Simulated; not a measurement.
# Ti2Ba2Ge2, PBE with spin-orbit coupling: a self-consistent calculation at fixed positions

Program: an electronic-structure code (development build), plane waves with its own PAW datasets. The cell is a known structure type with other elements put in, at an estimated volume. It was generated, and needn't be a real material.

## Input

Lengths are in Å, energies in eV and positions fractional. Keys for the starting density, mixing and convergence are left out.

```yaml
crystal:
  lattice:
    - [4.663602, 0.0, 0.0]
    - [0.0, 4.663602, 0.0]
    - [0.0, 0.0, 7.960286]
  atoms:
    - { symbol: Ti, position: [0.0, 0.0, 0.0], spin: 1, spin_axis: [1.0, 0.0, 0.0] }
    - { symbol: Ti, position: [0.5, 0.5, 0.0], spin: 1, spin_axis: [1.0, 0.0, 0.0] }
    - { symbol: Ba, position: [0.5, 0.0, 0.661] }
    - { symbol: Ba, position: [0.0, 0.5, 0.339] }
    - { symbol: Ge, position: [0.5, 0.0, 0.205] }
    - { symbol: Ge, position: [0.0, 0.5, 0.795] }
kpoints:
  mp_grid: { grid: [4, 4, 3], shift: [0.5, 0.5, 0.5] }
magnetization:
  noncollinear: true
  spin_orbit: true
scf:
  occupations: { method: cold, width: 0.0558 }
hamiltonian:
  pseudopotentials: { kind: paw_fr }
  xc: pbe
basis:
  ecutwfc: 420
```

## Result

- Free energy: -25500.2707 eV per cell, -4250.0451 eV per atom (its zero depends on the PAW datasets)
- Energy extrapolated to zero smearing: -25500.2703 eV per cell
- Valence electrons: 72
- k-points at the start of the run: 8
- Spin: spinor wavefunctions
- Total spin moment of the cell: about (3.6, 0.0, 0.0) μB

Electrons near each atom are the smooth valence density's integral over a sphere (radii in Å: Ti 1.40, Ba 1.40, Ge 1.40). The spheres may overlap, only waves up to 11 Å⁻¹ are summed, and the values aren't ionic charges. The spin moments are the program's own, under a smooth weight round each atom that overlaps its neighbours', so an atom can show some of a neighbour's spin and they needn't add up to the total.

| Atom | Electrons | Spin moment (x, y, z), μB |
|---|---|---|
| Ti 1 | 10.59 | 1.05, 0.00, 0.00 |
| Ti 2 | 10.59 | 1.05, 0.00, 0.00 |
| Ba 3 | 7.39 | 0.05, 0.00, 0.00 |
| Ba 4 | 7.39 | 0.05, 0.00, 0.00 |
| Ge 5 | 12.94 | -0.02, 0.00, 0.00 |
| Ge 6 | 12.94 | -0.02, 0.00, 0.00 |

Long-wave Fourier components of the smooth valence density, as its integral over the cell times exp(-iG·r), in electrons:

| h k l | d, Å | Re | Im |
|---|---|---|---|
| 0 0 1 | 7.960 | 20.7 | 0.00 |
| 0 1 1 | 4.024 | 0.00 | -12.8 |
| 0 1 -1 | 4.024 | 0.00 | 12.8 |
| 1 0 1 | 4.024 | 0.00 | 12.8 |
| 1 0 -1 | 4.024 | 0.00 | -12.8 |
| 0 0 2 | 3.980 | -6.16 | 0.00 |
| 1 1 0 | 3.298 | -13.0 | 0.00 |
| 1 -1 0 | 3.298 | -13.0 | 0.00 |
| 1 1 1 | 3.047 | 13.0 | 0.00 |
| 1 1 -1 | 3.047 | 13.0 | 0.00 |
| 1 -1 1 | 3.047 | 13.0 | 0.00 |
| 1 -1 -1 | 3.047 | 13.0 | 0.00 |
| 0 1 2 | 3.027 | 0.00 | -16.7 |
| 0 1 -2 | 3.027 | 0.00 | 16.7 |

This state isn't known to be the ground state.
